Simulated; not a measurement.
# Au2ErSi2, LDA: a self-consistent calculation at fixed positions

Program: an electronic-structure code (development build), plane waves with its own PAW datasets. The cell matches entry 1510395 of the Crystallography Open Database, at 0.982 times its volume per atom.

## Input

Lengths are in Å, energies in eV and positions fractional. Keys for the starting density, mixing and convergence are left out.

```yaml
crystal:
  lattice:
    - [-2.10879922, 2.10879922, 5.05336665]
    - [2.10879922, -2.10879922, 5.05336665]
    - [2.10879922, 2.10879922, -5.05336665]
  atoms:
    - { symbol: Au, position: [0.75, 0.25, 0.5] }
    - { symbol: Au, position: [0.25, 0.75, 0.5] }
    - { symbol: Er, position: [0.0, 0.0, 0.0] }
    - { symbol: Si, position: [0.39, 0.39, 0.0] }
    - { symbol: Si, position: [0.61, 0.61, 0.0] }
kpoints:
  mp_grid: { grid: [5, 5, 6], shift: [0.0, 0.0, 0.0] }
magnetization:
  spin_polarized: false
scf:
  occupations: { method: fermi_dirac, width: 0.0141 }
  lower_state_search: "off"
hamiltonian:
  pseudopotentials: { kind: paw }
  xc: lda
basis:
  ecutwfc: 420
```

## Result

- Free energy: -38811.8389 eV per cell, -7762.3678 eV per atom (its zero depends on the PAW datasets)
- Energy extrapolated to zero smearing: -38811.8223 eV per cell
- Valence electrons: 68
- k-points at the start of the run: 48
- Spin: not polarised

Electrons near each atom are the smooth valence density's integral over a sphere (radii in Å: Au 1.40, Er 1.40, Si 1.40). The spheres may overlap, only waves up to 11 Å⁻¹ are summed, and the values aren't ionic charges.

| Atom | Electrons |
|---|---|
| Au 1 | 18.08 |
| Au 2 | 18.08 |
| Er 3 | 20.01 |
| Si 4 | 3.69 |
| Si 5 | 3.69 |

Long-wave Fourier components of the smooth valence density, as the integral over the cell of the density times exp(-iG·r), in electrons:

| h k l | d, Å | Re | Im |
|---|---|---|---|
| 1 1 -1 | 5.053 | -12.1 | 0.00 |
| 0 1 0 | 3.892 | 13.9 | 0.00 |
| 0 1 -1 | 3.892 | 13.9 | 0.00 |
| 1 0 0 | 3.892 | 13.9 | 0.00 |
| 1 0 -1 | 3.892 | 13.9 | 0.00 |
| 0 0 1 | 2.982 | -6.70 | 0.00 |
| 1 -1 0 | 2.982 | -6.70 | 0.00 |
| 1 2 -2 | 2.632 | 13.8 | 0.00 |
| 1 2 -1 | 2.632 | 13.8 | 0.00 |
| 2 1 -2 | 2.632 | 13.8 | 0.00 |
| 2 1 -1 | 2.632 | 13.8 | 0.00 |
| 0 2 -1 | 2.568 | 33.3 | 0.00 |
| 1 1 0 | 2.568 | 33.3 | 0.00 |
| 1 1 -2 | 2.568 | 33.3 | 0.00 |

This state isn't known to be the ground state. Spin polarisation was switched off, and a magnetic state may lie much lower.
